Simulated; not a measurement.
# Ag2DySi2, r2SCAN: a self-consistent calculation at fixed positions

Program: an electronic-structure code (development build), plane waves with its own PAW datasets. The cell is a known structure type with other elements put in, at an estimated volume. It was generated, and needn't be a real material.

## Input

Lengths are in Å, energies in eV and positions fractional. Keys for the starting density, mixing and convergence are left out.

```yaml
crystal:
  lattice:
    - [0.0, 4.0720927, 0.0]
    - [4.0720927, 0.0, 0.0]
    - [2.03604635, 2.03604635, -5.43922286]
  atoms:
    - { symbol: Ag, position: [0.75, 0.25, 0.5] }
    - { symbol: Ag, position: [0.25, 0.75, 0.5] }
    - { symbol: Dy, position: [0.0, 0.0, 0.0] }
    - { symbol: Si, position: [0.378, 0.378, 0.244] }
    - { symbol: Si, position: [0.622, 0.622, 0.756] }
kpoints:
  mp_grid: { grid: [5, 5, 4], shift: [0.5, 0.5, 0.0] }
magnetization:
  spin_polarized: false
scf:
  occupations: { method: fermi_dirac, width: 0.0218 }
  lower_state_search: standard
hamiltonian:
  pseudopotentials: { kind: paw }
  xc: r2scan
basis:
  ecutwfc: 500
```

## Result

- Free energy: -27100.6762 eV per cell, -5420.1352 eV per atom (its zero depends on the PAW datasets)
- Energy extrapolated to zero smearing: -27100.6555 eV per cell
- Valence electrons: 66
- k-points at the start of the run: 33
- Spin: not polarised

Electrons near each atom are the smooth valence density's integral over a sphere (radii in Å: Ag 1.40, Dy 1.40, Si 1.40). The spheres may overlap, only waves up to 11 Å⁻¹ are summed, and the values aren't ionic charges.

| Atom | Electrons |
|---|---|
| Ag 1 | 18.47 |
| Ag 2 | 18.47 |
| Dy 3 | 17.79 |
| Si 4 | 3.57 |
| Si 5 | 3.57 |

Long-wave Fourier components of the smooth valence density, as its integral over the cell times exp(-iG·r), in electrons:

| h k l | d, Å | Re | Im |
|---|---|---|---|
| 0 0 1 | 5.439 | -16.0 | 0.00 |
| 0 1 0 | 3.814 | 11.9 | 0.00 |
| 0 1 1 | 3.814 | 11.9 | 0.00 |
| 1 0 0 | 3.814 | 11.9 | 0.00 |
| 1 0 1 | 3.814 | 11.9 | 0.00 |
| 1 1 1 | 2.879 | -10.4 | 0.00 |
| 1 -1 0 | 2.879 | -10.4 | 0.00 |
| 0 0 2 | 2.720 | 33.4 | 0.00 |
| 0 1 2 | 2.708 | 12.7 | 0.00 |
| 0 1 -1 | 2.708 | 12.7 | 0.00 |
| 1 0 2 | 2.708 | 12.7 | 0.00 |
| 1 0 -1 | 2.708 | 12.7 | 0.00 |
| 1 1 0 | 2.545 | 33.1 | 0.00 |
| 1 1 2 | 2.545 | 33.1 | 0.00 |

This state isn't known to be the ground state.
